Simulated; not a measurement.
# Cl8Dy2Cr2, r2SCAN: a self-consistent calculation at fixed positions

Program: an electronic-structure code (development build), plane waves with its own PAW datasets. The cell is a known structure type with other elements put in, then strained and with its atoms displaced. It was generated, and needn't be a real material.

## Input

Lengths are in Å, energies in eV and positions fractional. Keys for the starting density, mixing and convergence are left out.

```yaml
crystal:
  lattice:
    - [-4.601809, 4.527224, 4.043823]
    - [4.770054, -4.486571, 4.190221]
    - [4.627551, 4.512528, -3.997684]
  atoms:
    - { symbol: Cl, position: [0.799187, 0.374034, 0.07195] }
    - { symbol: Cl, position: [0.784572, 0.734656, 0.449073] }
    - { symbol: Cl, position: [0.238568, 0.276274, 0.581003] }
    - { symbol: Cl, position: [0.231789, 0.648349, 0.977549] }
    - { symbol: Dy, position: [0.138069, 0.867093, 0.230944], spin: 5.0 }
    - { symbol: Dy, position: [0.893315, 0.145466, 0.753318], spin: 5.0 }
    - { symbol: Cl, position: [0.644233, 0.155247, 0.444394] }
    - { symbol: Cl, position: [0.276333, 0.192306, 0.060872] }
    - { symbol: Cl, position: [0.390088, 0.849624, 0.584835] }
    - { symbol: Cl, position: [0.765557, 0.813485, 0.952265] }
    - { symbol: Cr, position: [0.606722, 0.356969, 0.244781], spin: 3.0 }
    - { symbol: Cr, position: [0.402367, 0.602984, 0.791452], spin: 3.0 }
kpoints:
  mp_grid: { grid: [3, 3, 3], shift: [0.5, 0.0, 0.5] }
magnetization:
  spin_polarized: true
scf:
  occupations: { method: fermi_dirac }
hamiltonian:
  pseudopotentials: { kind: paw }
  xc: r2scan
total_charge: -2
basis:
  ecutwfc: 500
```

## Result

- Free energy: -36679.0288 eV per cell, -3056.5857 eV per atom (its zero depends on the PAW datasets)
- Energy extrapolated to zero smearing: -36679.0067 eV per cell
- Valence electrons: 126
- k-points at the start of the run: 14
- Spin: collinear
- Total spin moment of the cell: about 18.1 μB

Electrons near each atom are the smooth valence density's integral over a sphere (radii in Å: Cl 1.28, Dy 1.40, Cr 1.40). The spheres may overlap, only waves up to 11 Å⁻¹ are summed, and the values aren't ionic charges. The spin moments are the program's own, from other spheres that don't overlap.

| Atom | Electrons | Spin moment, μB |
|---|---|---|
| Cl 1 | 6.35 | 0.03 |
| Cl 2 | 6.28 | 0.03 |
| Cl 3 | 6.38 | 0.03 |
| Cl 4 | 6.38 | 0.03 |
| Dy 5 | 17.88 | 4.07 |
| Dy 6 | 17.88 | 4.06 |
| Cl 7 | 6.35 | 0.03 |
| Cl 8 | 6.48 | 0.04 |
| Cl 9 | 6.27 | 0.02 |
| Cl 10 | 6.38 | 0.03 |
| Cr 11 | 13.71 | 3.39 |
| Cr 12 | 13.60 | 3.52 |

Long-wave Fourier components of the smooth valence density, as its integral over the cell times exp(-iG·r), in electrons:

| h k l | d, Å | Re | Im |
|---|---|---|---|
| 0 0 1 | 6.530 | 6.96 | -0.52 |
| 1 -1 0 | 6.496 | 1.46 | -0.78 |
| 0 1 0 | 6.318 | 6.51 | -2.68 |
| 1 0 0 | 6.115 | 0.18 | -1.29 |
| 1 0 -1 | 6.067 | 7.92 | -5.87 |
| 0 1 -1 | 6.055 | -12.8 | 4.99 |
| 1 -1 -1 | 4.696 | 59.8 | -6.64 |
| 1 -1 1 | 4.520 | -56.8 | 6.50 |
| 1 1 -1 | 4.114 | 2.91 | 1.08 |
| 0 1 1 | 3.787 | -3.85 | 1.96 |
| 1 -2 0 | 3.759 | -4.32 | -2.91 |
| 1 0 1 | 3.696 | 3.15 | -3.12 |
| 2 -1 -1 | 3.665 | -6.67 | -1.58 |
| 1 0 -2 | 3.664 | 5.48 | 5.97 |

This state isn't known to be the ground state. An open f shell has many self-consistent states, and a run often ends in a higher one.
